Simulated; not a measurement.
# As4I2, r2SCAN: a self-consistent calculation at fixed positions

Program: an electronic-structure code (development build), plane waves with its own PAW datasets. The cell is a known structure type with other elements put in, at an estimated volume. It was generated, and needn't be a real material.

## Input

Lengths are in Å, energies in eV and positions fractional. Keys for the starting density, mixing and convergence are left out.

```yaml
crystal:
  lattice:
    - [4.305028, 0.0, 0.0]
    - [0.0, 4.305028, 0.0]
    - [0.0, 0.0, 8.817279]
  atoms:
    - { symbol: As, position: [0.0, 0.5, 0.33] }
    - { symbol: As, position: [0.5, 0.0, 0.67] }
    - { symbol: As, position: [0.0, 0.0, 0.0] }
    - { symbol: As, position: [0.5, 0.5, 0.0] }
    - { symbol: I, position: [0.0, 0.5, 0.735] }
    - { symbol: I, position: [0.5, 0.0, 0.265] }
kpoints:
  mp_grid: { grid: [4, 4, 2], shift: [0.5, 0.5, 0.0] }
magnetization:
  spin_polarized: false
scf:
  occupations: { method: fermi_dirac }
  lower_state_search: "off"
hamiltonian:
  pseudopotentials: { kind: paw }
  xc: r2scan
basis:
  ecutwfc: 500
```

## Result

- Free energy: -34508.0194 eV per cell, -5751.3366 eV per atom (its zero depends on the PAW datasets)
- Energy extrapolated to zero smearing: -34507.9283 eV per cell
- Valence electrons: 94
- k-points at the start of the run: 6
- Spin: not polarised

Electrons near each atom are the smooth valence density's integral over a sphere (radii in Å: As 1.40, I 1.40). The spheres may overlap, only waves up to 11 Å⁻¹ are summed, and the values aren't ionic charges.

| Atom | Electrons |
|---|---|
| As 1 | 13.61 |
| As 2 | 13.61 |
| As 3 | 13.65 |
| As 4 | 13.65 |
| I 5 | 14.94 |
| I 6 | 14.94 |

Long-wave Fourier components of the smooth valence density, as its integral over the cell times exp(-iG·r), in electrons:

| h k l | d, Å | Re | Im |
|---|---|---|---|
| 0 0 1 | 8.817 | 11.7 | 0.00 |
| 0 0 2 | 4.409 | -14.1 | 0.00 |
| 0 1 1 | 3.869 | 0.00 | -3.83 |
| 0 1 -1 | 3.869 | 0.00 | 3.83 |
| 1 0 1 | 3.869 | 0.00 | 3.83 |
| 1 0 -1 | 3.869 | 0.00 | -3.83 |
| 0 1 2 | 3.080 | 0.00 | -13.2 |
| 0 1 -2 | 3.080 | 0.00 | 13.2 |
| 1 0 2 | 3.080 | 0.00 | 13.2 |
| 1 0 -2 | 3.080 | 0.00 | -13.2 |
| 1 1 0 | 3.044 | -20.4 | 0.00 |
| 1 -1 0 | 3.044 | -20.4 | 0.00 |
| 0 0 3 | 2.939 | 44.7 | 0.00 |
| 1 1 1 | 2.877 | 30.5 | 0.00 |

This state isn't known to be the ground state.
